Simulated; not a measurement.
# ClLuO4Bi2, r2SCAN: a self-consistent calculation at fixed positions

Program: an electronic-structure code (development build), plane waves with its own PAW datasets. The cell is a known structure type with other elements put in, at an estimated volume, with no exact symmetry. It was generated, and needn't be a real material.

## Input

Lengths are in Å, energies in eV and positions fractional. Keys for the starting density, mixing and convergence are left out.

```yaml
crystal:
  lattice:
    - [3.88960333, 0.00684401, 0.00280305]
    - [0.00684401, 3.91604167, 0.00086263]
    - [0.00649175, 0.00199846, 9.03422373]
  atoms:
    - { symbol: Cl, position: [0.005289, 0.937079, 0.487842] }
    - { symbol: Lu, position: [0.016239, 0.997164, 0.013488] }
    - { symbol: O, position: [0.497036, 0.015202, 0.852453] }
    - { symbol: O, position: [0.091398, 0.516866, 0.862156] }
    - { symbol: O, position: [0.576587, 0.974712, 0.146659] }
    - { symbol: O, position: [0.992866, 0.502367, 0.14292] }
    - { symbol: Bi, position: [0.536701, 0.540266, 0.732287] }
    - { symbol: Bi, position: [0.473257, 0.47113, 0.284908] }
kpoints:
  mp_grid: { grid: [5, 5, 2], shift: [0.5, 0.0, 0.5] }
magnetization:
  spin_polarized: false
scf:
  occupations: { method: gaussian, width: 0.0107 }
  lower_state_search: "off"
hamiltonian:
  pseudopotentials: { kind: paw }
  xc: r2scan
basis:
  ecutwfc: 500
```

## Result

- Free energy: -42929.6565 eV per cell, -5366.2071 eV per atom (its zero depends on the PAW datasets)
- Energy extrapolated to zero smearing: -42929.6565 eV per cell
- Valence electrons: 86
- k-points at the start of the run: 25
- Spin: not polarised

Electrons near each atom are the smooth valence density's integral over a sphere (radii in Å: Cl 1.28, Lu 1.40, O 0.95, Bi 1.40). The spheres may overlap, only waves up to 11 Å⁻¹ are summed, and the values aren't ionic charges.

| Atom | Electrons |
|---|---|
| Cl 1 | 6.20 |
| Lu 2 | 22.98 |
| O 3 | 5.70 |
| O 4 | 5.72 |
| O 5 | 5.71 |
| O 6 | 5.70 |
| Bi 7 | 12.75 |
| Bi 8 | 12.56 |

Long-wave Fourier components of the smooth valence density, as its integral over the cell times exp(-iG·r), in electrons:

| h k l | d, Å | Re | Im |
|---|---|---|---|
| 0 0 1 | 9.034 | 27.1 | -2.32 |
| 0 0 2 | 4.517 | 0.22 | -0.44 |
| 0 1 0 | 3.916 | 4.75 | 3.81 |
| 1 0 0 | 3.890 | 4.78 | -1.79 |
| 0 1 1 | 3.594 | 14.4 | -2.45 |
| 0 1 -1 | 3.592 | 20.5 | 1.11 |
| 1 0 1 | 3.574 | 17.9 | -5.16 |
| 1 0 -1 | 3.571 | 17.1 | 1.15 |
| 0 0 3 | 3.011 | 4.18 | -6.07 |
| 0 1 2 | 2.959 | 35.0 | -3.08 |
| 0 1 -2 | 2.958 | 31.8 | 4.78 |
| 1 0 2 | 2.950 | 40.4 | -7.63 |
| 1 0 -2 | 2.945 | 29.5 | 2.34 |
| 1 1 0 | 2.764 | 16.3 | 3.12 |

This state isn't known to be the ground state.
